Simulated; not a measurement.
# Ge4Pt4Se4, PBE: a self-consistent calculation at fixed positions

Program: an electronic-structure code (development build), plane waves with its own PAW datasets. The cell is strained, with displaced atoms. It was generated, and needn't be a real material.

## Input

Lengths are in Å, energies in eV and positions fractional. Keys for the starting density, mixing and convergence are left out.

```yaml
crystal:
  lattice:
    - [6.01546, -0.017707, -0.252544]
    - [-0.017875, 5.971963, 0.241001]
    - [-0.251578, 0.237826, 5.923149]
  atoms:
    - { symbol: Ge, position: [0.388316, 0.113203, 0.591239] }
    - { symbol: Ge, position: [0.632391, 0.858008, 0.122112] }
    - { symbol: Ge, position: [0.110871, 0.139304, 0.125749] }
    - { symbol: Ge, position: [0.908605, 0.861649, 0.579236] }
    - { symbol: Pt, position: [0.986498, 0.712954, 0.97865] }
    - { symbol: Pt, position: [0.011793, 0.280819, 0.483316] }
    - { symbol: Pt, position: [0.504754, 0.74493, 0.533773] }
    - { symbol: Pt, position: [0.538586, 0.219938, 0.998305] }
    - { symbol: Se, position: [0.632222, 0.40812, 0.37484] }
    - { symbol: Se, position: [0.364471, 0.584837, 0.89236] }
    - { symbol: Se, position: [0.855251, 0.373433, 0.878381] }
    - { symbol: Se, position: [0.133048, 0.637629, 0.375839] }
kpoints:
  mp_grid: { grid: [3, 3, 3], shift: [0.0, 0.5, 0.5] }
magnetization:
  spin_polarized: false
scf:
  occupations: { method: fermi_dirac }
  lower_state_search: "off"
hamiltonian:
  pseudopotentials: { kind: paw }
  xc: pbe
basis:
  ecutwfc: 420
```

## Result

- Free energy: -89150.4475 eV per cell, -7429.2040 eV per atom (its zero depends on the PAW datasets)
- Energy extrapolated to zero smearing: -89150.4195 eV per cell
- Valence electrons: 192
- k-points at the start of the run: 14
- Spin: not polarised

Electrons near each atom are the smooth valence density's integral over a sphere (radii in Å: Ge 1.40, Pt 1.40, Se 1.40). The spheres may overlap, only waves up to 11 Å⁻¹ are summed, and the values aren't ionic charges.

| Atom | Electrons |
|---|---|
| Ge 1 | 13.08 |
| Ge 2 | 13.14 |
| Ge 3 | 12.94 |
| Ge 4 | 13.16 |
| Pt 5 | 17.32 |
| Pt 6 | 17.33 |
| Pt 7 | 17.32 |
| Pt 8 | 17.41 |
| Se 9 | 15.33 |
| Se 10 | 15.28 |
| Se 11 | 15.62 |
| Se 12 | 15.52 |

Long-wave Fourier components of the smooth valence density, as the integral over the cell of the density times exp(-iG·r), in electrons:

| h k l | d, Å | Re | Im |
|---|---|---|---|
| 1 0 0 | 5.999 | 1.77 | 4.86 |
| 0 1 0 | 5.957 | -14.3 | 1.79 |
| 0 0 1 | 5.893 | -2.14 | -2.14 |
| 1 0 -1 | 4.393 | -1.69 | 10.2 |
| 0 1 1 | 4.368 | -4.52 | -6.78 |
| 1 -1 0 | 4.229 | -7.90 | -1.84 |
| 1 1 0 | 4.226 | -0.29 | -0.06 |
| 1 0 1 | 4.038 | -1.01 | 3.08 |
| 0 1 -1 | 4.031 | -0.51 | -3.07 |
| 1 -1 -1 | 3.642 | -6.20 | -7.00 |
| 1 1 -1 | 3.438 | 2.17 | 17.5 |
| 1 1 1 | 3.430 | -0.43 | 19.3 |
| 1 -1 1 | 3.261 | -3.63 | -13.6 |
| 2 0 0 | 3.000 | 42.1 | -6.61 |

This state isn't known to be the ground state.
